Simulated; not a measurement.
# FTiPt, a composed functional: a self-consistent calculation at fixed positions

Program: an electronic-structure code (development build), plane waves with its own PAW datasets. The cell is a known structure type with other elements put in, then strained and with its atoms displaced. It was generated, and needn't be a real material.

## Input

Lengths are in Å, energies in eV and positions fractional. Keys for the starting density, mixing and convergence are left out.

```yaml
crystal:
  lattice:
    - [-0.008114, 2.718572, 2.722113]
    - [2.719372, -0.006741, 2.720739]
    - [2.725203, 2.72303, -0.012572]
  atoms:
    - { symbol: F, position: [0.501266, 0.495667, 0.565534] }
    - { symbol: Ti, position: [0.954143, 0.03392, 0.990329] }
    - { symbol: Pt, position: [0.238022, 0.220647, 0.251307] }
kpoints:
  mp_grid: { grid: [3, 3, 3], shift: [0, 0, 0] }
magnetization:
  spin_polarized: false
scf:
  occupations: { method: methfessel_paxton, width: 0.0869 }
hamiltonian:
  pseudopotentials: { kind: paw }
  xc: { exchange: pbesol, correlation: pbesol, exx: { coeff: 0.367 } }
basis:
  ecutwfc: 420
```

## Result

The hybrid ran on the mesh above. Its free energy and density were then corrected to a 6×6×6 mesh, by adding the change that a PBEsol run showed between the two meshes.

- Free energy: -15725.1346 eV per cell, -5241.7115 eV per atom (its zero depends on the PAW datasets)
- Valence electrons: 37
- k-points at the start of the run: 14
- Spin: not polarised

Electrons near each atom are the smooth valence density's integral over a sphere (radii in Å: F 0.96, Ti 1.40, Pt 1.40). The spheres may overlap, only waves up to 11 Å⁻¹ are summed, and the values aren't ionic charges.

| Atom | Electrons |
|---|---|
| F 1 | 6.77 |
| Ti 2 | 11.51 |
| Pt 3 | 17.61 |

Long-wave Fourier components of the smooth valence density, as its integral over the cell times exp(-iG·r), in electrons:

| h k l | d, Å | Re | Im |
|---|---|---|---|
| 0 0 1 | 3.157 | 2.28 | -8.77 |
| 1 0 0 | 3.150 | 2.51 | -9.24 |
| 0 1 0 | 3.148 | 3.90 | -12.9 |
| 1 1 1 | 3.137 | -0.52 | 14.2 |
| 1 1 0 | 2.728 | 2.22 | -1.92 |
| 0 1 1 | 2.726 | 1.61 | -4.62 |
| 1 0 1 | 2.724 | 1.07 | -0.42 |
| 1 0 -1 | 1.933 | 14.0 | 3.04 |
| 0 1 -1 | 1.931 | 13.8 | 1.53 |
| 1 -1 0 | 1.928 | 13.8 | 1.43 |
| 1 1 2 | 1.926 | 12.9 | -0.42 |
| 2 1 1 | 1.924 | 13.3 | 2.30 |
| 1 2 1 | 1.923 | 13.6 | 0.81 |
| 1 1 -1 | 1.649 | 1.75 | -5.33 |

This state isn't known to be the ground state.
